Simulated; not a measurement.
# Pd20As4, r2SCAN: a self-consistent calculation at fixed positions

Program: an electronic-structure code (development build), plane waves with its own PAW datasets. The cell is a crystal's, with a point defect. It was generated, and needn't be a real material.

## Input

Lengths are in Å, energies in eV and positions fractional. Keys for the starting density, mixing and convergence are left out.

```yaml
crystal:
  lattice:
    - [7.857416, 3.632938, 0.297432]
    - [2.720304, -3.849412, 0.020722]
    - [-1.546869, -3.893494, -8.085279]
  atoms:
    - { symbol: Pd, position: [0.6498, 0.619203, 0.497865] }
    - { symbol: Pd, position: [0.143465, 0.075841, 0.494247] }
    - { symbol: As, position: [0.717162, 0.095214, 0.711287] }
    - { symbol: Pd, position: [0.245174, 0.537651, 0.730326] }
    - { symbol: As, position: [0.745187, 0.512862, 0.276849] }
    - { symbol: As, position: [0.229665, 0.988559, 0.267641] }
    - { symbol: Pd, position: [0.138647, 0.078837, 0.017973] }
    - { symbol: Pd, position: [0.608224, 0.678961, 0.979534] }
    - { symbol: Pd, position: [0.380403, 0.419773, 0.001618] }
    - { symbol: Pd, position: [0.852625, 0.852801, 0.991734] }
    - { symbol: Pd, position: [0.81676, 0.038778, 0.512179] }
    - { symbol: As, position: [0.326226, 0.579446, 0.50988] }
    - { symbol: Pd, position: [0.331797, 0.92321, 0.842889] }
    - { symbol: Pd, position: [0.812454, 0.49573, 0.860772] }
    - { symbol: Pd, position: [0.483487, 0.767277, 0.193962] }
    - { symbol: Pd, position: [0.917688, 0.23496, 0.185599] }
    - { symbol: Pd, position: [0.032922, 0.733243, 0.826384] }
    - { symbol: Pd, position: [0.55667, 0.229513, 0.818311] }
    - { symbol: Pd, position: [0.18648, 0.501233, 0.163748] }
    - { symbol: Pd, position: [0.684834, 0.050943, 0.201474] }
    - { symbol: Pd, position: [0.978174, 0.410757, 0.666879] }
    - { symbol: Pd, position: [0.47306, 0.899262, 0.630803] }
    - { symbol: Pd, position: [0.48659, 0.227121, 0.328118] }
    - { symbol: Pd, position: [0.020929, 0.662345, 0.365617] }
kpoints:
  mp_grid: { grid: [3, 4, 3], shift: [0.0, 0.0, 0.5] }
magnetization:
  spin_polarized: false
scf:
  occupations: { method: gaussian, width: 0.1155 }
  lower_state_search: "off"
hamiltonian:
  pseudopotentials: { kind: paw }
  xc: r2scan
basis:
  ecutwfc: 500
```

## Result

- Free energy: -159161.6857 eV per cell, -6631.7369 eV per atom (its zero depends on the PAW datasets)
- Energy extrapolated to zero smearing: -159161.6408 eV per cell
- Valence electrons: 420
- k-points at the start of the run: 19
- Spin: not polarised

Electrons near each atom are the smooth valence density's integral over a sphere (radii in Å: Pd 1.40, As 1.40). The spheres may overlap, only waves up to 11 Å⁻¹ are summed, and the values aren't ionic charges.

| Atom | Electrons |
|---|---|
| Pd 1 | 17.67 |
| Pd 2 | 17.64 |
| As 3 | 15.24 |
| Pd 4 | 18.22 |
| As 5 | 15.20 |
| As 6 | 15.35 |
| Pd 7 | 17.95 |
| Pd 8 | 18.20 |
| Pd 9 | 18.04 |
| Pd 10 | 18.02 |
| Pd 11 | 17.68 |
| As 12 | 14.71 |
| Pd 13 | 18.03 |
| Pd 14 | 17.86 |
| Pd 15 | 18.12 |
| Pd 16 | 17.87 |
| Pd 17 | 17.85 |
| Pd 18 | 18.08 |
| Pd 19 | 17.81 |
| Pd 20 | 17.98 |
| Pd 21 | 17.66 |
| Pd 22 | 17.75 |
| Pd 23 | 17.77 |
| Pd 24 | 17.64 |

Long-wave Fourier components of the smooth valence density, as the integral over the cell of the density times exp(-iG·r), in electrons:

| h k l | d, Å | Re | Im |
|---|---|---|---|
| 0 0 1 | 7.971 | 15.3 | -0.18 |
| 1 0 0 | 7.695 | -7.81 | 5.63 |
| 1 0 -1 | 7.324 | -4.75 | -0.77 |
| 1 0 1 | 4.632 | -1.21 | -0.64 |
| 0 1 1 | 4.529 | -16.0 | -2.96 |
| 1 1 0 | 4.400 | -0.45 | 0.02 |
| 1 0 -2 | 4.391 | 9.93 | -1.60 |
| 0 1 0 | 4.356 | -1.07 | 15.5 |
| 2 0 -1 | 4.252 | 14.3 | 6.81 |
| 1 1 1 | 4.026 | -19.9 | -2.73 |
| 0 0 2 | 3.985 | -18.8 | 5.49 |
| 2 0 0 | 3.848 | -11.7 | -7.21 |
| 1 -1 -1 | 3.791 | 16.4 | 17.6 |
| 1 1 -1 | 3.699 | 9.51 | 7.58 |

This state isn't known to be the ground state.
